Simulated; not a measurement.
# Ca2Al2F10, revPBE: a self-consistent calculation at fixed positions

Program: an electronic-structure code (development build), plane waves with its own PAW datasets. The cell is strained, with displaced atoms. It was generated, and needn't be a real material.

## Input

Lengths are in Å, energies in eV and positions fractional. Keys for the starting density, mixing and convergence are left out.

```yaml
crystal:
  lattice:
    - [4.240958, 3.106616, -0.190446]
    - [4.196362, -3.045112, -0.086447]
    - [3.224021, 0.131577, -6.849773]
  atoms:
    - { symbol: Ca, position: [0.565106, 0.488032, 0.749544] }
    - { symbol: Ca, position: [0.423764, 0.56045, 0.269029] }
    - { symbol: Al, position: [0.006064, 0.019717, 0.99718] }
    - { symbol: Al, position: [0.952001, 0.99754, 0.498103] }
    - { symbol: F, position: [0.923508, 0.041311, 0.786224] }
    - { symbol: F, position: [0.062579, 0.931476, 0.270227] }
    - { symbol: F, position: [0.747935, 0.271793, 0.018396] }
    - { symbol: F, position: [0.735357, 0.241203, 0.518174] }
    - { symbol: F, position: [0.30379, 0.734972, 0.946967] }
    - { symbol: F, position: [0.28052, 0.746887, 0.538454] }
    - { symbol: F, position: [0.769053, 0.771869, 0.097187] }
    - { symbol: F, position: [0.206389, 0.243496, 0.376067] }
    - { symbol: F, position: [0.263725, 0.182464, 0.859862] }
    - { symbol: F, position: [0.811779, 0.754125, 0.624953] }
kpoints:
  mp_grid: { grid: [4, 4, 3], shift: [0.0, 0.0, 0.0] }
magnetization:
  spin_polarized: false
scf:
  occupations: { method: gaussian, width: 0.1288 }
  lower_state_search: "off"
hamiltonian:
  pseudopotentials: { kind: paw }
  xc: revpbe
basis:
  ecutwfc: 420
```

## Result

- Free energy: -12835.0249 eV per cell, -916.7875 eV per atom (its zero depends on the PAW datasets)
- Energy extrapolated to zero smearing: -12835.0249 eV per cell
- Valence electrons: 96
- k-points at the start of the run: 26
- Spin: not polarised

Electrons near each atom are the smooth valence density's integral over a sphere (radii in Å: Ca 1.40, Al 1.40, F 0.96). The spheres may overlap, only waves up to 11 Å⁻¹ are summed, and the values aren't ionic charges.

| Atom | Electrons |
|---|---|
| Ca 1 | 8.85 |
| Ca 2 | 8.66 |
| Al 3 | 6.13 |
| Al 4 | 7.90 |
| F 5 | 6.83 |
| F 6 | 6.84 |
| F 7 | 6.88 |
| F 8 | 6.95 |
| F 9 | 6.82 |
| F 10 | 6.79 |
| F 11 | 6.79 |
| F 12 | 6.80 |
| F 13 | 6.86 |
| F 14 | 6.96 |

Long-wave Fourier components of the smooth valence density, as its integral over the cell times exp(-iG·r), in electrons:

| h k l | d, Å | Re | Im |
|---|---|---|---|
| 0 0 1 | 6.738 | -0.20 | 5.28 |
| 0 1 0 | 4.762 | 3.05 | 3.64 |
| 1 0 0 | 4.756 | 1.10 | 0.48 |
| 1 0 1 | 4.628 | -9.67 | 0.91 |
| 0 1 1 | 4.485 | 4.89 | 1.38 |
| 1 1 1 | 4.193 | 0.86 | -0.62 |
| 1 1 0 | 3.758 | 27.2 | -2.11 |
| 0 1 -1 | 3.481 | -0.93 | -0.92 |
| 1 0 -1 | 3.414 | 5.37 | 4.46 |
| 1 1 2 | 3.390 | 5.76 | 2.52 |
| 0 0 2 | 3.369 | 0.37 | 4.06 |
| 1 0 2 | 3.275 | 24.9 | 5.26 |
| 0 1 2 | 3.172 | 19.1 | 2.63 |
| 1 -1 0 | 3.074 | 17.2 | 0.82 |

This state isn't known to be the ground state.
